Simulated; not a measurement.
# CHf, PBEsol: a self-consistent calculation at fixed positions

Program: an electronic-structure code (development build), plane waves with its own PAW datasets. The cell is a known structure type with other elements put in, at an estimated volume, with no exact symmetry. It was generated, and needn't be a real material.

## Input

Lengths are in Å, energies in eV and positions fractional. Keys for the starting density, mixing and convergence are left out.

```yaml
crystal:
  lattice:
    - [0.02355585, 2.46124254, 2.410329]
    - [2.4298988, 0.02948862, 2.40439523]
    - [2.46470979, 2.49012075, -0.00532237]
  atoms:
    - { symbol: C, position: [0.870803, 0.953031, 0.034039] }
    - { symbol: Hf, position: [0.569968, 0.402859, 0.485213] }
kpoints:
  mp_grid: { grid: [6, 6, 6], shift: [0.5, 0.5, 0.5] }
magnetization:
  spin_polarized: false
scf:
  occupations: { method: fermi_dirac }
  lower_state_search: "off"
hamiltonian:
  pseudopotentials: { kind: paw }
  xc: pbesol
basis:
  ecutwfc: 420
```

## Result

- Free energy: -15845.6479 eV per cell, -7922.8239 eV per atom (its zero depends on the PAW datasets)
- Energy extrapolated to zero smearing: -15845.6478 eV per cell
- Valence electrons: 30
- k-points at the start of the run: 108
- Spin: not polarised

Electrons near each atom are the smooth valence density's integral over a sphere (radii in Å: C 1.06, Hf 1.40). The spheres may overlap, only waves up to 11 Å⁻¹ are summed, and the values aren't ionic charges.

| Atom | Electrons |
|---|---|
| C 1 | 3.85 |
| Hf 2 | 24.19 |

Long-wave Fourier components of the smooth valence density, as its integral over the cell times exp(-iG·r), in electrons:

| h k l | d, Å | Re | Im |
|---|---|---|---|
| 0 0 1 | 2.838 | -14.4 | -2.05 |
| 1 1 1 | 2.830 | -14.7 | -2.55 |
| 1 0 0 | 2.794 | -13.5 | 8.76 |
| 0 1 0 | 2.785 | -11.4 | -8.81 |
| 1 0 1 | 2.460 | 15.6 | -3.99 |
| 0 1 1 | 2.435 | 13.2 | 9.73 |
| 1 1 0 | 2.410 | 15.2 | 4.13 |
| 1 1 2 | 1.752 | 10.1 | 4.04 |
| 2 1 1 | 1.722 | 9.66 | -0.99 |
| 0 1 -1 | 1.721 | 9.18 | 5.24 |
| 1 0 -1 | 1.717 | 8.90 | -4.37 |
| 1 -1 0 | 1.710 | 5.53 | -8.16 |
| 1 2 1 | 1.709 | 6.52 | 8.16 |
| 1 0 2 | 1.490 | -7.20 | 2.07 |

This state isn't known to be the ground state.
